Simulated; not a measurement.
# O3CoNd, PBE +U: a self-consistent calculation at fixed positions

Program: an electronic-structure code (development build), plane waves with its own PAW datasets. The cell is strained, with displaced atoms. It was generated, and needn't be a real material.

## Input

Lengths are in Å, energies in eV and positions fractional. Keys for the starting density, mixing and convergence are left out.

```yaml
crystal:
  lattice:
    - [3.751364, 0.043318, 0.06691]
    - [0.043318, 3.844802, -0.100621]
    - [0.06691, -0.100621, 3.733018]
  atoms:
    - { symbol: O, position: [0.500566, 0.497763, 0.003695] }
    - { symbol: O, position: [0.995535, 0.506338, 0.510111] }
    - { symbol: O, position: [0.520859, 0.999906, 0.485112] }
    - { symbol: Co, position: [0.499627, 0.523497, 0.474892], spin: 3.0 }
    - { symbol: Nd, position: [0.997816, 0.012124, 0.059398], spin: 3.0 }
kpoints:
  mp_grid: { grid: [5, 5, 5], shift: [0.5, 0.0, 0.0] }
magnetization:
  spin_polarized: true
scf:
  occupations: { method: fermi_dirac, width: 0.024 }
hamiltonian:
  pseudopotentials: { kind: paw }
  xc: pbe
  hubbard:
    projectors: all-electron-ortho-atomic
    sites:
      - { species: Co, l: d, u_eff: 3.41 }
      - { species: Nd, l: f, u_eff: 2.37 }
      - { species: O, l: p, u_eff: 0.0 }
    v: [{ species: [Co, O], l: [d, p], v: 0.41, r_cut: 2.109 }]
basis:
  ecutwfc: 420
```

## Result

- Free energy: -14160.1691 eV per cell, -2832.0338 eV per atom (its zero depends on the PAW datasets)
- Energy extrapolated to zero smearing: -14160.1691 eV per cell
- Valence electrons: 49
- k-points at the start of the run: 63
- Spin: collinear
- Total spin moment of the cell: about 3.0 μB

Electrons near each atom are the smooth valence density's integral over a sphere (radii in Å: O 0.95, Co 1.39, Nd 1.40). The spheres may overlap, only waves up to 11 Å⁻¹ are summed, and the values aren't ionic charges. The spin moments are the program's own, from other spheres that don't overlap.

| Atom | Electrons | Spin moment, μB |
|---|---|---|
| O 1 | 5.75 | -0.02 |
| O 2 | 5.73 | -0.02 |
| O 3 | 5.73 | -0.02 |
| Co 4 | 18.25 | 0.01 |
| Nd 5 | 11.46 | 2.90 |

Long-wave Fourier components of the smooth valence density, as the integral over the cell of the density times exp(-iG·r), in electrons:

| h k l | d, Å | Re | Im |
|---|---|---|---|
| 0 1 0 | 3.840 | -10.3 | 1.52 |
| 1 0 0 | 3.749 | -10.4 | 0.90 |
| 0 0 1 | 3.727 | -10.8 | -5.44 |
| 0 1 -1 | 2.749 | 12.7 | -1.55 |
| 1 1 0 | 2.716 | 13.2 | -1.43 |
| 1 0 1 | 2.693 | 12.7 | 0.00 |
| 1 -1 0 | 2.651 | 12.9 | 2.44 |
| 0 1 1 | 2.606 | 12.3 | -3.00 |
| 1 0 -1 | 2.596 | 12.1 | -1.14 |
| 1 -1 1 | 2.227 | 4.41 | -4.61 |
| 1 1 -1 | 2.207 | 4.15 | 3.87 |
| 1 1 1 | 2.183 | 3.43 | -2.19 |
| 1 -1 -1 | 2.099 | 2.81 | 1.37 |
| 0 2 0 | 1.920 | 20.1 | -3.25 |

This state isn't known to be the ground state. An open f shell has many self-consistent states, and a run often ends in a higher one.
